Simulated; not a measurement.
# MgGa7P8, r2SCAN: a self-consistent calculation at fixed positions

Program: an electronic-structure code (development build), plane waves with its own PAW datasets. The cell is a crystal's, with a point defect. It was generated, and needn't be a real material.

## Input

Lengths are in Å, energies in eV and positions fractional. Keys for the starting density, mixing and convergence are left out.

```yaml
crystal:
  lattice:
    - [0.0, 5.40895814, 5.40895814]
    - [5.40895814, 0.0, 5.40895814]
    - [5.40895814, 5.40895814, 0.0]
  atoms:
    - { symbol: Mg, position: [0.0, 0.0, 0.0] }
    - { symbol: Ga, position: [0.0, 0.0, 0.5] }
    - { symbol: Ga, position: [0.0, 0.5, 0.0] }
    - { symbol: Ga, position: [0.0, 0.5, 0.5] }
    - { symbol: Ga, position: [0.5, 0.0, 0.0] }
    - { symbol: Ga, position: [0.5, 0.0, 0.5] }
    - { symbol: Ga, position: [0.5, 0.5, 0.0] }
    - { symbol: Ga, position: [0.5, 0.5, 0.5] }
    - { symbol: P, position: [0.127113577, 0.127113577, 0.127113577], spin: 0.25 }
    - { symbol: P, position: [0.127113577, 0.127113577, 0.618659268], spin: 0.25 }
    - { symbol: P, position: [0.127113577, 0.618659268, 0.127113577], spin: 0.25 }
    - { symbol: P, position: [0.125, 0.625, 0.625] }
    - { symbol: P, position: [0.618659268, 0.127113577, 0.127113577], spin: 0.25 }
    - { symbol: P, position: [0.625, 0.125, 0.625] }
    - { symbol: P, position: [0.625, 0.625, 0.125] }
    - { symbol: P, position: [0.625, 0.625, 0.625] }
kpoints:
  mp_grid: { grid: [3, 3, 3], shift: [0.0, 0.0, 0.0] }
magnetization:
  spin_polarized: true
scf:
  occupations: { method: fermi_dirac }
hamiltonian:
  pseudopotentials: { kind: paw }
  xc: r2scan
basis:
  ecutwfc: 500
```

## Result

- Free energy: -34538.7741 eV per cell, -2158.6734 eV per atom (its zero depends on the PAW datasets)
- Energy extrapolated to zero smearing: -34538.7044 eV per cell
- Valence electrons: 141
- k-points at the start of the run: 4
- Spin: collinear, with every site's spin moment under 0.01 μB

Electrons near each atom are the smooth valence density's integral over a sphere (radii in Å: Mg 1.40, Ga 1.40, P 1.39). The spheres may overlap, only waves up to 11 Å⁻¹ are summed, and the values aren't ionic charges.

| Atom | Electrons |
|---|---|
| Mg 1 | 9.44 |
| Ga 2 | 12.38 |
| Ga 3 | 12.38 |
| Ga 4 | 12.38 |
| Ga 5 | 12.38 |
| Ga 6 | 12.38 |
| Ga 7 | 12.38 |
| Ga 8 | 12.36 |
| P 9 | 4.72 |
| P 10 | 4.72 |
| P 11 | 4.72 |
| P 12 | 4.72 |
| P 13 | 4.72 |
| P 14 | 4.72 |
| P 15 | 4.72 |
| P 16 | 4.72 |

Long-wave Fourier components of the smooth valence density, as its integral over the cell times exp(-iG·r), in electrons:

| h k l | d, Å | Re | Im |
|---|---|---|---|
| 0 0 1 | 6.246 | -2.87 | -0.30 |
| 0 1 0 | 6.246 | -2.87 | -0.30 |
| 1 0 0 | 6.246 | -2.87 | -0.30 |
| 1 1 1 | 6.246 | -2.87 | 0.30 |
| 0 1 1 | 5.409 | -3.03 | 0.00 |
| 1 0 1 | 5.409 | -3.03 | 0.00 |
| 1 1 0 | 5.409 | -3.03 | 0.00 |
| 0 1 -1 | 3.825 | -2.24 | 0.00 |
| 1 0 -1 | 3.825 | -2.24 | 0.00 |
| 1 1 2 | 3.825 | -2.24 | 0.00 |
| 1 2 1 | 3.825 | -2.24 | 0.00 |
| 1 -1 0 | 3.825 | -2.24 | 0.00 |
| 2 1 1 | 3.825 | -2.24 | 0.00 |
| 0 1 2 | 3.262 | -2.13 | 0.05 |

This state isn't known to be the ground state.
